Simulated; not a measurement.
# Zn2Te4Ga2, r2SCAN: a self-consistent calculation at fixed positions

Program: an electronic-structure code (development build), plane waves with its own PAW datasets. The cell is a known structure type with other elements put in, at an estimated volume. It was generated, and needn't be a real material.

## Input

Lengths are in Å, energies in eV and positions fractional. Keys for the starting density, mixing and convergence are left out.

```yaml
crystal:
  lattice:
    - [0.0, 0.0, 6.564249]
    - [4.029866, -4.029866, 3.282125]
    - [4.029866, 4.029866, -3.282125]
  atoms:
    - { symbol: Zn, position: [0.75, 0.5, 0.5] }
    - { symbol: Zn, position: [0.25, 0.5, 0.5] }
    - { symbol: Te, position: [0.67, 0.5, 0.84] }
    - { symbol: Te, position: [0.17, 0.16, 0.5] }
    - { symbol: Te, position: [0.33, 0.5, 0.16] }
    - { symbol: Te, position: [0.83, 0.84, 0.5] }
    - { symbol: Ga, position: [0.25, 0.0, 0.0] }
    - { symbol: Ga, position: [0.75, 0.0, 0.0] }
kpoints:
  mp_grid: { grid: [4, 3, 3], shift: [0.0, 0.0, 0.0] }
magnetization:
  spin_polarized: false
scf:
  occupations: { method: cold, width: 0.0126 }
  lower_state_search: "off"
hamiltonian:
  pseudopotentials: { kind: paw }
  xc: r2scan
basis:
  ecutwfc: 500
```

## Result

- Free energy: -42211.5294 eV per cell, -5276.4412 eV per atom (its zero depends on the PAW datasets)
- Energy extrapolated to zero smearing: -42211.5293 eV per cell
- Valence electrons: 114
- k-points at the start of the run: 14
- Spin: not polarised

Electrons near each atom are the smooth valence density's integral over a sphere (radii in Å: Zn 1.40, Te 1.40, Ga 1.40). The spheres may overlap, only waves up to 11 Å⁻¹ are summed, and the values aren't ionic charges.

| Atom | Electrons |
|---|---|
| Zn 1 | 11.48 |
| Zn 2 | 11.48 |
| Te 3 | 14.10 |
| Te 4 | 14.10 |
| Te 5 | 14.10 |
| Te 6 | 14.10 |
| Ga 7 | 11.49 |
| Ga 8 | 11.49 |

Long-wave Fourier components of the smooth valence density, as its integral over the cell times exp(-iG·r), in electrons:

| h k l | d, Å | Re | Im |
|---|---|---|---|
| 0 0 1 | 5.699 | -11.0 | 0.00 |
| 0 1 0 | 5.699 | -11.0 | 0.00 |
| 0 1 1 | 4.030 | 14.9 | 0.00 |
| 0 1 -1 | 4.030 | 14.9 | 0.00 |
| 2 1 -1 | 3.282 | 3.95 | 0.00 |
| 1 0 1 | 3.159 | -29.0 | 0.00 |
| 1 -1 0 | 3.159 | 29.0 | 0.00 |
| 1 0 -2 | 3.159 | 29.0 | 0.00 |
| 1 1 1 | 3.159 | 29.0 | 0.00 |
| 1 2 0 | 3.159 | -29.0 | 0.00 |
| 1 -1 -1 | 3.159 | -29.0 | 0.00 |
| 1 1 -2 | 3.159 | -29.0 | 0.00 |
| 1 2 -1 | 3.159 | 29.0 | 0.00 |
| 0 0 2 | 2.849 | 44.1 | 0.00 |

This state isn't known to be the ground state.
